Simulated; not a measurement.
# OCH2, r2SCAN: a self-consistent calculation at fixed positions

Program: an electronic-structure code (development build), plane waves with its own PAW datasets. The system is an isolated atom, molecule or cluster in a periodic box.

## Input

Lengths are in Å, energies in eV and positions fractional. Keys for the starting density, mixing and convergence are left out.

```yaml
crystal:
  lattice:
    - [8.841368, 0.0, 0.0]
    - [0.0, 8.817863, 0.0]
    - [0.0, 0.0, 7.82818]
  atoms:
    - { symbol: O, position: [0.399630786, 0.400696031, 0.548645717] }
    - { symbol: C, position: [0.489972979, 0.503680381, 0.484575471] }
    - { symbol: H, position: [0.42791811, 0.599303969, 0.456052755] }
    - { symbol: H, position: [0.600369214, 0.486301562, 0.451354283] }
kpoints:
  mp_grid: { grid: [1, 1, 1], shift: [0.0, 0.0, 0.0] }
magnetization:
  spin_polarized: false
scf:
  occupations: { method: gaussian, width: 0.0128 }
  lower_state_search: "off"
hamiltonian:
  pseudopotentials: { kind: paw }
  xc: r2scan
basis:
  ecutwfc: 500
```

## Result

- Free energy: -849.9713 eV per cell, -212.4928 eV per atom (its zero depends on the PAW datasets)
- Energy extrapolated to zero smearing: -849.9713 eV per cell
- Valence electrons: 12
- k-points at the start of the run: 1
- Spin: not polarised

Electrons near each atom are the smooth valence density's integral over a sphere (radii in Å: O 0.95, C 1.06, H 0.66). The spheres may overlap, only waves up to 11 Å⁻¹ are summed, and the values aren't ionic charges.

| Atom | Electrons |
|---|---|
| O 1 | 5.76 |
| C 2 | 4.78 |
| H 3 | 0.96 |
| H 4 | 0.97 |

Long-wave Fourier components of the smooth valence density, as its integral over the cell times exp(-iG·r), in electrons:

| h k l | d, Å | Re | Im |
|---|---|---|---|
| 1 0 0 | 8.841 | -9.97 | -3.68 |
| 0 1 0 | 8.818 | -10.1 | -3.03 |
| 0 0 1 | 7.828 | -10.9 | 0.98 |
| 1 1 0 | 6.244 | 6.66 | 5.09 |
| 1 -1 0 | 6.244 | 10.2 | 0.53 |
| 1 0 1 | 5.861 | 10.1 | 2.66 |
| 1 0 -1 | 5.861 | 8.00 | 4.00 |
| 0 1 1 | 5.854 | 10.3 | 2.07 |
| 0 1 -1 | 5.854 | 7.99 | 3.38 |
| 1 1 1 | 4.881 | -7.84 | -4.80 |
| 1 1 -1 | 4.881 | -4.32 | -4.37 |
| 1 -1 1 | 4.881 | -9.17 | 0.56 |
| 1 -1 -1 | 4.881 | -9.30 | -1.55 |
| 2 0 0 | 4.421 | 5.29 | 5.29 |

This state isn't known to be the ground state.
